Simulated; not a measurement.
# Ho4Ge8Ir4, r2SCAN: a self-consistent calculation at fixed positions

Program: an electronic-structure code (development build), plane waves with its own PAW datasets. The cell matches entry 1526087 of the Crystallography Open Database, at 1.016 times its volume per atom.

## Input

Lengths are in Å, energies in eV and positions fractional. Keys for the starting density, mixing and convergence are left out.

```yaml
crystal:
  lattice:
    - [-2.13124207, 8.02684072, 4.42936442]
    - [2.13124207, -8.02684072, 4.42936442]
    - [2.13124207, 8.02684072, -4.42936442]
  atoms:
    - { symbol: Ho, position: [0.2543, 0.2543, 0.0] }
    - { symbol: Ho, position: [0.7457, 0.7457, 0.0] }
    - { symbol: Ge, position: [0.0866, 0.5, 0.5866] }
    - { symbol: Ge, position: [0.9134, 0.5, 0.4134] }
    - { symbol: Ge, position: [0.5768, 0.0, 0.5768] }
    - { symbol: Ge, position: [0.4232, 0.0, 0.4232] }
    - { symbol: Ho, position: [0.7176, 0.5, 0.2176] }
    - { symbol: Ho, position: [0.2824, 0.5, 0.7824] }
    - { symbol: Ge, position: [0.6371, 0.843, 0.7941] }
    - { symbol: Ge, position: [0.0489, 0.843, 0.2059] }
    - { symbol: Ge, position: [0.3629, 0.157, 0.2059] }
    - { symbol: Ge, position: [0.9511, 0.157, 0.7941] }
    - { symbol: Ir, position: [0.3761, 0.7315, 0.6446] }
    - { symbol: Ir, position: [0.0869, 0.7315, 0.3554] }
    - { symbol: Ir, position: [0.6239, 0.2685, 0.3554] }
    - { symbol: Ir, position: [0.9131, 0.2685, 0.6446] }
kpoints:
  mp_grid: { grid: [3, 5, 5], shift: [0.5, 0.0, 0.0] }
magnetization:
  spin_polarized: false
scf:
  occupations: { method: cold, width: 0.0452 }
  lower_state_search: standard
hamiltonian:
  pseudopotentials: { kind: paw }
  xc: r2scan
basis:
  ecutwfc: 500
```

## Result

- Free energy: -127539.8314 eV per cell, -7971.2395 eV per atom (its zero depends on the PAW datasets)
- Energy extrapolated to zero smearing: -127539.8180 eV per cell
- Valence electrons: 264
- k-points at the start of the run: 38
- Spin: not polarised

Electrons near each atom are the smooth valence density's integral over a sphere (radii in Å: Ho 1.40, Ge 1.40, Ir 1.40). The spheres may overlap, only waves up to 11 Å⁻¹ are summed, and the values aren't ionic charges.

| Atom | Electrons |
|---|---|
| Ho 1 | 18.80 |
| Ho 2 | 18.80 |
| Ge 3 | 13.49 |
| Ge 4 | 13.49 |
| Ge 5 | 13.13 |
| Ge 6 | 13.13 |
| Ho 7 | 19.07 |
| Ho 8 | 19.07 |
| Ge 9 | 13.37 |
| Ge 10 | 13.37 |
| Ge 11 | 13.37 |
| Ge 12 | 13.37 |
| Ir 13 | 16.37 |
| Ir 14 | 16.37 |
| Ir 15 | 16.37 |
| Ir 16 | 16.37 |

Long-wave Fourier components of the smooth valence density, as its integral over the cell times exp(-iG·r), in electrons:

| h k l | d, Å | Re | Im |
|---|---|---|---|
| 1 -1 1 | 8.027 | -29.7 | 0.00 |
| 0 1 -1 | 7.756 | 2.67 | 0.00 |
| 1 0 0 | 7.756 | 2.67 | 0.00 |
| 1 -2 2 | 4.580 | -10.6 | 0.00 |
| 2 -1 1 | 4.580 | -10.6 | 0.00 |
| 1 1 -1 | 4.429 | -23.2 | 0.00 |
| 0 0 1 | 4.120 | -19.6 | 0.00 |
| 1 -1 0 | 4.120 | -19.6 | 0.00 |
| 2 -2 2 | 4.013 | 9.09 | 0.00 |
| 0 2 -2 | 3.878 | -11.4 | 0.00 |
| 2 0 0 | 3.878 | -11.4 | 0.00 |
| 0 1 0 | 3.841 | -13.7 | 0.00 |
| 1 0 -1 | 3.841 | -13.7 | 0.00 |
| 0 1 -2 | 3.465 | 10.3 | 0.00 |

A later search on this cell and these settings reached a state 18 meV per atom lower, so the state above isn't the ground state.
